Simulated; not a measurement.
# Cr4V2C4, PBE: a self-consistent calculation at fixed positions

Program: an electronic-structure code (development build), plane waves with its own PAW datasets. The cell is a slab in vacuum. It was generated, and needn't be a real material.

## Input

Lengths are in Å, energies in eV and positions fractional. Keys for the starting density, mixing and convergence are left out.

```yaml
crystal:
  lattice:
    - [4.867003, 0.0, 0.0]
    - [-0.0259, 6.963041, 0.0]
    - [0.0, 0.0, 10.005365]
  atoms:
    - { symbol: Cr, position: [0.754947, 0.944017, 0.130834] }
    - { symbol: Cr, position: [0.314937, 0.434681, 0.058761] }
    - { symbol: Cr, position: [0.287539, 0.084407, 0.053953] }
    - { symbol: Cr, position: [0.787375, 0.565417, 0.133687] }
    - { symbol: V, position: [0.307808, 0.726835, 0.190688] }
    - { symbol: V, position: [0.973275, 0.264517, 0.251372] }
    - { symbol: C, position: [0.497725, 0.74905, 0.025035] }
    - { symbol: C, position: [0.625597, 0.251318, 0.157192] }
    - { symbol: C, position: [0.175949, 0.992556, 0.233074] }
    - { symbol: C, position: [0.129104, 0.489575, 0.218545] }
kpoints:
  mp_grid: { grid: [4, 3, 1], shift: [0.5, 0.0, 0.0] }
magnetization:
  spin_polarized: false
scf:
  occupations: { method: fermi_dirac }
  lower_state_search: "off"
hamiltonian:
  pseudopotentials: { kind: paw }
  xc: pbe
basis:
  ecutwfc: 420
```

## Result

- Free energy: -20326.0602 eV per cell, -2032.6060 eV per atom (its zero depends on the PAW datasets)
- Energy extrapolated to zero smearing: -20325.8383 eV per cell
- Valence electrons: 98
- k-points at the start of the run: 6
- Spin: not polarised

Electrons near each atom are the smooth valence density's integral over a sphere (radii in Å: Cr 1.40, V 1.40, C 1.06). The spheres may overlap, only waves up to 11 Å⁻¹ are summed, and the values aren't ionic charges.

| Atom | Electrons |
|---|---|
| Cr 1 | 13.31 |
| Cr 2 | 13.71 |
| Cr 3 | 13.42 |
| Cr 4 | 13.60 |
| V 5 | 12.96 |
| V 6 | 12.87 |
| C 7 | 3.63 |
| C 8 | 3.61 |
| C 9 | 3.67 |
| C 10 | 4.27 |

Long-wave Fourier components of the smooth valence density, as its integral over the cell times exp(-iG·r), in electrons:

| h k l | d, Å | Re | Im |
|---|---|---|---|
| 0 0 1 | 10.005 | 54.7 | -64.4 |
| 0 1 0 | 6.963 | -3.25 | -1.96 |
| 0 1 1 | 5.715 | -1.58 | 4.33 |
| 0 1 -1 | 5.715 | -0.79 | -1.68 |
| 0 0 2 | 5.003 | -7.55 | -52.7 |
| 1 0 0 | 4.867 | 0.53 | -10.1 |
| 1 0 1 | 4.377 | -11.2 | -15.6 |
| 1 0 -1 | 4.377 | -8.23 | -0.29 |
| 0 1 2 | 4.063 | 8.49 | 0.71 |
| 0 1 -2 | 4.063 | -4.23 | -3.61 |
| 1 -1 0 | 3.996 | 3.18 | 11.0 |
| 1 1 0 | 3.982 | -5.87 | -8.59 |
| 1 -1 1 | 3.711 | 19.8 | 4.95 |
| 1 -1 -1 | 3.711 | -0.83 | -3.64 |

This state isn't known to be the ground state.
